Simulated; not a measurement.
# WCo2Cl6, PBEsol: a self-consistent calculation at fixed positions

Program: an electronic-structure code (development build), plane waves with its own PAW datasets. The cell is a known structure type with other elements put in, at an estimated volume. It was generated, and needn't be a real material.

## Input

Lengths are in Å, energies in eV and positions fractional. Keys for the starting density, mixing and convergence are left out.

```yaml
crystal:
  lattice:
    - [0.0, 4.587951, 4.587951]
    - [4.587951, 0.0, 4.587951]
    - [4.587951, 4.587951, 0.0]
  atoms:
    - { symbol: W, position: [0.0, 0.0, 0.0] }
    - { symbol: Co, position: [0.25, 0.25, 0.25] }
    - { symbol: Co, position: [0.75, 0.75, 0.75] }
    - { symbol: Cl, position: [0.237, 0.763, 0.763] }
    - { symbol: Cl, position: [0.763, 0.237, 0.763] }
    - { symbol: Cl, position: [0.763, 0.237, 0.237] }
    - { symbol: Cl, position: [0.237, 0.763, 0.237] }
    - { symbol: Cl, position: [0.763, 0.763, 0.237] }
    - { symbol: Cl, position: [0.237, 0.237, 0.763] }
kpoints:
  mp_grid: { grid: [4, 4, 4], shift: [0.0, 0.0, 0.0] }
magnetization:
  spin_polarized: false
scf:
  occupations: { method: fermi_dirac }
  lower_state_search: "off"
hamiltonian:
  pseudopotentials: { kind: paw }
  xc: pbesol
basis:
  ecutwfc: 420
```

## Result

- Free energy: -26802.5469 eV per cell, -2978.0608 eV per atom (its zero depends on the PAW datasets)
- Energy extrapolated to zero smearing: -26802.1079 eV per cell
- Valence electrons: 90
- k-points at the start of the run: 8
- Spin: not polarised

Electrons near each atom are the smooth valence density's integral over a sphere (radii in Å: W 1.40, Co 1.39, Cl 1.28). The spheres may overlap, only waves up to 11 Å⁻¹ are summed, and the values aren't ionic charges.

| Atom | Electrons |
|---|---|
| W 1 | 13.54 |
| Co 2 | 15.66 |
| Co 3 | 15.66 |
| Cl 4 | 6.35 |
| Cl 5 | 6.35 |
| Cl 6 | 6.35 |
| Cl 7 | 6.35 |
| Cl 8 | 6.35 |
| Cl 9 | 6.35 |

Long-wave Fourier components of the smooth valence density, as its integral over the cell times exp(-iG·r), in electrons:

| h k l | d, Å | Re | Im |
|---|---|---|---|
| 0 0 1 | 5.298 | 13.8 | 0.00 |
| 0 1 0 | 5.298 | 13.8 | 0.00 |
| 1 0 0 | 5.298 | 13.8 | 0.00 |
| 1 1 1 | 5.298 | 13.8 | 0.00 |
| 0 1 1 | 4.588 | -8.50 | 0.00 |
| 1 0 1 | 4.588 | -8.50 | 0.00 |
| 1 1 0 | 4.588 | -8.50 | 0.00 |
| 0 1 -1 | 3.244 | 26.4 | 0.00 |
| 1 0 -1 | 3.244 | 26.4 | 0.00 |
| 1 1 2 | 3.244 | 26.4 | 0.00 |
| 1 -1 0 | 3.244 | 26.4 | 0.00 |
| 1 2 1 | 3.244 | 26.4 | 0.00 |
| 2 1 1 | 3.244 | 26.4 | 0.00 |
| 1 1 -1 | 2.767 | 6.15 | 0.00 |

This state isn't known to be the ground state.
